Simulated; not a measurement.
# Cd2B4Ti4, PBEsol: a self-consistent calculation at fixed positions

Program: an electronic-structure code (development build), plane waves with its own PAW datasets. The cell is a known structure type with other elements put in, at an estimated volume. It was generated, and needn't be a real material.

## Input

Lengths are in Å, energies in eV and positions fractional. Keys for the starting density, mixing and convergence are left out.

```yaml
crystal:
  lattice:
    - [6.035335, 0.0, 0.0]
    - [0.0, 6.035335, 0.0]
    - [0.0, 0.0, 3.296173]
  atoms:
    - { symbol: Cd, position: [0.0, 0.0, 0.0] }
    - { symbol: Cd, position: [0.5, 0.5, 0.0] }
    - { symbol: B, position: [0.39, 0.89, 0.0] }
    - { symbol: B, position: [0.11, 0.39, 0.0] }
    - { symbol: B, position: [0.61, 0.11, 0.0] }
    - { symbol: B, position: [0.89, 0.61, 0.0] }
    - { symbol: Ti, position: [0.18, 0.68, 0.5] }
    - { symbol: Ti, position: [0.32, 0.18, 0.5] }
    - { symbol: Ti, position: [0.82, 0.32, 0.5] }
    - { symbol: Ti, position: [0.68, 0.82, 0.5] }
kpoints:
  mp_grid: { grid: [3, 3, 6], shift: [0.0, 0.0, 0.0] }
magnetization:
  spin_polarized: false
scf:
  occupations: { method: fermi_dirac, width: 0.0226 }
  lower_state_search: "off"
hamiltonian:
  pseudopotentials: { kind: paw }
  xc: pbesol
basis:
  ecutwfc: 420
```

## Result

- Free energy: -26878.2973 eV per cell, -2687.8297 eV per atom (its zero depends on the PAW datasets)
- Energy extrapolated to zero smearing: -26878.2932 eV per cell
- Valence electrons: 100
- k-points at the start of the run: 12
- Spin: not polarised

Electrons near each atom are the smooth valence density's integral over a sphere (radii in Å: Cd 1.40, B 1.15, Ti 1.40). The spheres may overlap, only waves up to 11 Å⁻¹ are summed, and the values aren't ionic charges.

| Atom | Electrons |
|---|---|
| Cd 1 | 19.30 |
| Cd 2 | 19.30 |
| B 3 | 2.88 |
| B 4 | 2.88 |
| B 5 | 2.88 |
| B 6 | 2.88 |
| Ti 7 | 11.13 |
| Ti 8 | 11.13 |
| Ti 9 | 11.13 |
| Ti 10 | 11.13 |

Long-wave Fourier components of the smooth valence density, as its integral over the cell times exp(-iG·r), in electrons:

| h k l | d, Å | Re | Im |
|---|---|---|---|
| 1 1 0 | 4.268 | 20.7 | 0.00 |
| 1 -1 0 | 4.268 | 20.7 | 0.00 |
| 0 0 1 | 3.296 | 3.49 | 0.00 |
| 0 2 0 | 3.018 | 9.35 | 0.00 |
| 2 0 0 | 3.018 | 9.35 | 0.00 |
| 1 2 0 | 2.699 | -15.6 | 0.00 |
| 1 -2 0 | 2.699 | 15.6 | 0.00 |
| 2 1 0 | 2.699 | 15.6 | 0.00 |
| 2 -1 0 | 2.699 | -15.6 | 0.00 |
| 1 1 1 | 2.609 | 26.3 | 0.00 |
| 1 1 -1 | 2.609 | 26.3 | 0.00 |
| 1 -1 1 | 2.609 | 26.3 | 0.00 |
| 1 -1 -1 | 2.609 | 26.3 | 0.00 |
| 0 2 1 | 2.226 | 35.1 | 0.00 |

This state isn't known to be the ground state.
